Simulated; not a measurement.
# Cu2Sc2O4, PBE +U: a self-consistent calculation at fixed positions

Program: an electronic-structure code (development build), plane waves with its own PAW datasets. The cell matches entry 4000158 of the Crystallography Open Database, at 1.029 times its volume per atom.

## Input

Lengths are in Å, energies in eV and positions fractional. Keys for the starting density, mixing and convergence are left out.

```yaml
crystal:
  lattice:
    - [3.24724268, 0.0, 0.0]
    - [-1.62367182, 2.81228461, 0.0]
    - [0.0, 0.0, 11.51810973]
  atoms:
    - { symbol: Cu, position: [0.3333, 0.6667, 0.25] }
    - { symbol: Cu, position: [0.6666, 0.3333, 0.75] }
    - { symbol: Sc, position: [0.0, 0.0, 0.0] }
    - { symbol: Sc, position: [0.0, 0.0, 0.5] }
    - { symbol: O, position: [0.3333, 0.6667, 0.08943] }
    - { symbol: O, position: [0.6666, 0.3333, 0.58943] }
    - { symbol: O, position: [0.3333, 0.6667, 0.41057] }
    - { symbol: O, position: [0.6667, 0.3334, 0.91057] }
kpoints:
  mp_grid: { grid: [6, 6, 2], shift: [0.0, 0.0, 0.5] }
magnetization:
  spin_polarized: true
scf:
  occupations: { method: fermi_dirac }
hamiltonian:
  pseudopotentials: { kind: paw }
  xc: pbe
  hubbard:
    projectors: all-electron-ortho-atomic
    sites: [{ species: Cu, l: d, u_eff: 6.53 }]
basis:
  ecutwfc: 420
```

## Result

- Free energy: -19799.1364 eV per cell, -2474.8921 eV per atom (its zero depends on the PAW datasets)
- Energy extrapolated to zero smearing: -19799.1364 eV per cell
- Valence electrons: 84
- k-points at the start of the run: 36
- Spin: collinear, with every site's spin moment under 0.01 μB

Electrons near each atom are the smooth valence density's integral over a sphere (radii in Å: Cu 1.40, Sc 1.40, O 0.95). The spheres may overlap, only waves up to 11 Å⁻¹ are summed, and the values aren't ionic charges.

| Atom | Electrons |
|---|---|
| Cu 1 | 18.96 |
| Cu 2 | 18.96 |
| Sc 3 | 9.87 |
| Sc 4 | 9.88 |
| O 5 | 5.75 |
| O 6 | 5.75 |
| O 7 | 5.75 |
| O 8 | 5.75 |

Long-wave Fourier components of the smooth valence density, as its integral over the cell times exp(-iG·r), in electrons:

| h k l | d, Å | Re | Im |
|---|---|---|---|
| 0 0 2 | 5.759 | -7.12 | 0.00 |
| 0 0 4 | 2.880 | 30.0 | 0.00 |
| 0 1 0 | 2.812 | -10.9 | 0.00 |
| 1 -1 0 | 2.812 | -11.0 | -0.01 |
| 1 0 0 | 2.812 | -10.9 | -0.01 |
| 0 1 1 | 2.732 | 31.9 | 0.00 |
| 0 1 -1 | 2.732 | -31.9 | 0.00 |
| 1 -1 1 | 2.732 | 31.9 | 0.01 |
| 1 -1 -1 | 2.732 | -31.9 | -0.01 |
| 1 0 1 | 2.732 | -31.9 | -0.01 |
| 1 0 -1 | 2.732 | 31.9 | 0.01 |
| 0 1 2 | 2.527 | 20.7 | 0.00 |
| 0 1 -2 | 2.527 | 20.7 | 0.00 |
| 1 -1 2 | 2.527 | 20.7 | 0.00 |

This state isn't known to be the ground state.
